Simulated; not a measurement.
# SrO2, a composed functional: a self-consistent calculation at fixed positions

Program: an electronic-structure code (development build), plane waves with its own PAW datasets. The cell is a known structure type with other elements put in, at an estimated volume. It was generated, and needn't be a real material.

## Input

Lengths are in Å, energies in eV and positions fractional. Keys for the starting density, mixing and convergence are left out.

```yaml
crystal:
  lattice:
    - [3.667166, 0.0, 0.0]
    - [-1.833583, 3.175861, 0.0]
    - [0.0, 0.0, 4.953055]
  atoms:
    - { symbol: Sr, position: [0.0, 0.0, 0.0] }
    - { symbol: O, position: [0.3333, 0.6667, 0.4] }
    - { symbol: O, position: [0.6667, 0.3333, 0.6] }
kpoints:
  mp_grid: { grid: [6, 6, 4], shift: [0.0, 0.0, 0.5] }
magnetization:
  spin_polarized: false
scf:
  occupations: { method: fermi_dirac }
  lower_state_search: "off"
hamiltonian:
  pseudopotentials: { kind: paw }
  xc: { exchange: { slater: 0.34, rpw86: 0.66 }, correlation: lyp }
basis:
  ecutwfc: 420
```

## Result

- Free energy: -4646.2672 eV per cell, -1548.7557 eV per atom (its zero depends on the PAW datasets)
- Energy extrapolated to zero smearing: -4646.1768 eV per cell
- Valence electrons: 22
- k-points at the start of the run: 42
- Spin: not polarised

Electrons near each atom are the smooth valence density's integral over a sphere (radii in Å: Sr 1.40, O 0.95). The spheres may overlap, only waves up to 11 Å⁻¹ are summed, and the values aren't ionic charges.

| Atom | Electrons |
|---|---|
| Sr 1 | 7.94 |
| O 2 | 5.26 |
| O 3 | 5.26 |

Long-wave Fourier components of the smooth valence density, as its integral over the cell times exp(-iG·r), in electrons:

| h k l | d, Å | Re | Im |
|---|---|---|---|
| 0 0 1 | 4.953 | -1.93 | 0.00 |
| 0 1 0 | 3.176 | 0.36 | 0.00 |
| 1 0 0 | 3.176 | 0.36 | 0.00 |
| 1 -1 0 | 3.176 | 0.36 | 0.00 |
| 0 1 1 | 2.674 | 11.4 | 0.00 |
| 0 1 -1 | 2.674 | 3.08 | 0.00 |
| 1 0 1 | 2.674 | 3.08 | 0.00 |
| 1 0 -1 | 2.674 | 11.4 | 0.00 |
| 1 -1 1 | 2.674 | 11.4 | 0.00 |
| 1 -1 -1 | 2.674 | 3.08 | 0.00 |
| 0 0 2 | 2.477 | 5.71 | 0.00 |
| 0 1 2 | 1.953 | -3.06 | 0.00 |
| 0 1 -2 | 1.953 | 5.85 | 0.00 |
| 1 0 2 | 1.953 | 5.85 | 0.00 |

This state isn't known to be the ground state.
